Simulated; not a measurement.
# Br8Pa2, a composed functional: a self-consistent calculation at fixed positions

Program: an electronic-structure code (development build), plane waves with its own PAW datasets. The cell is a known structure type with other elements put in, at an estimated volume. It was generated, and needn't be a real material.

## Input

Lengths are in Å, energies in eV and positions fractional. Keys for the starting density, mixing and convergence are left out.

```yaml
crystal:
  lattice:
    - [-4.396032, 4.396032, 3.925835]
    - [4.396032, -4.396032, 3.925835]
    - [4.396032, 4.396032, -3.925835]
  atoms:
    - { symbol: Br, position: [0.352, 0.795, 0.557] }
    - { symbol: Br, position: [0.795, 0.738, 0.443] }
    - { symbol: Br, position: [0.738, 0.795, 0.943] }
    - { symbol: Br, position: [0.795, 0.352, 0.057] }
    - { symbol: Br, position: [0.648, 0.205, 0.443] }
    - { symbol: Br, position: [0.205, 0.648, 0.943] }
    - { symbol: Br, position: [0.262, 0.205, 0.057] }
    - { symbol: Br, position: [0.205, 0.262, 0.557] }
    - { symbol: Pa, position: [0.125, 0.875, 0.25] }
    - { symbol: Pa, position: [0.875, 0.125, 0.75] }
kpoints:
  mp_grid: { grid: [3, 3, 3], shift: [0.0, 0.0, 0.0] }
magnetization:
  spin_polarized: false
scf:
  occupations: { method: fermi_dirac }
  lower_state_search: "off"
hamiltonian:
  pseudopotentials: { kind: paw }
  xc: { exchange: { slater: 0.46, rpw86: 0.54 }, correlation: pbe }
total_charge: 1
basis:
  ecutwfc: 420
```

## Result

- Free energy: -48924.4587 eV per cell, -4892.4459 eV per atom (its zero depends on the PAW datasets)
- Energy extrapolated to zero smearing: -48924.2782 eV per cell
- Valence electrons: 81
- k-points at the start of the run: 6
- Spin: not polarised

Electrons near each atom are the smooth valence density's integral over a sphere (radii in Å: Br 1.40, Pa 1.40). The spheres may overlap, only waves up to 11 Å⁻¹ are summed, and the values aren't ionic charges.

| Atom | Electrons |
|---|---|
| Br 1 | 6.04 |
| Br 2 | 6.04 |
| Br 3 | 6.04 |
| Br 4 | 6.04 |
| Br 5 | 6.04 |
| Br 6 | 6.04 |
| Br 7 | 6.04 |
| Br 8 | 6.04 |
| Pa 9 | 9.53 |
| Pa 10 | 9.53 |

Long-wave Fourier components of the smooth valence density, as its integral over the cell times exp(-iG·r), in electrons:

| h k l | d, Å | Re | Im |
|---|---|---|---|
| 0 1 0 | 5.856 | 12.0 | 0.00 |
| 0 1 -1 | 5.856 | -12.0 | 0.00 |
| 1 0 0 | 5.856 | 12.0 | 0.00 |
| 1 0 -1 | 5.856 | 12.0 | 0.00 |
| 1 -1 1 | 4.396 | -19.4 | 0.00 |
| 1 -1 -1 | 4.396 | 19.4 | 0.00 |
| 0 1 1 | 3.516 | 0.37 | 0.00 |
| 0 1 -2 | 3.516 | -0.37 | 0.00 |
| 1 0 1 | 3.516 | -0.37 | 0.00 |
| 1 0 -2 | 3.516 | -0.37 | 0.00 |
| 1 -2 0 | 3.516 | -0.37 | 0.00 |
| 1 -2 1 | 3.516 | -0.37 | 0.00 |
| 2 -1 0 | 3.516 | -0.37 | 0.00 |
| 2 -1 -1 | 3.516 | 0.37 | 0.00 |

This state isn't known to be the ground state.
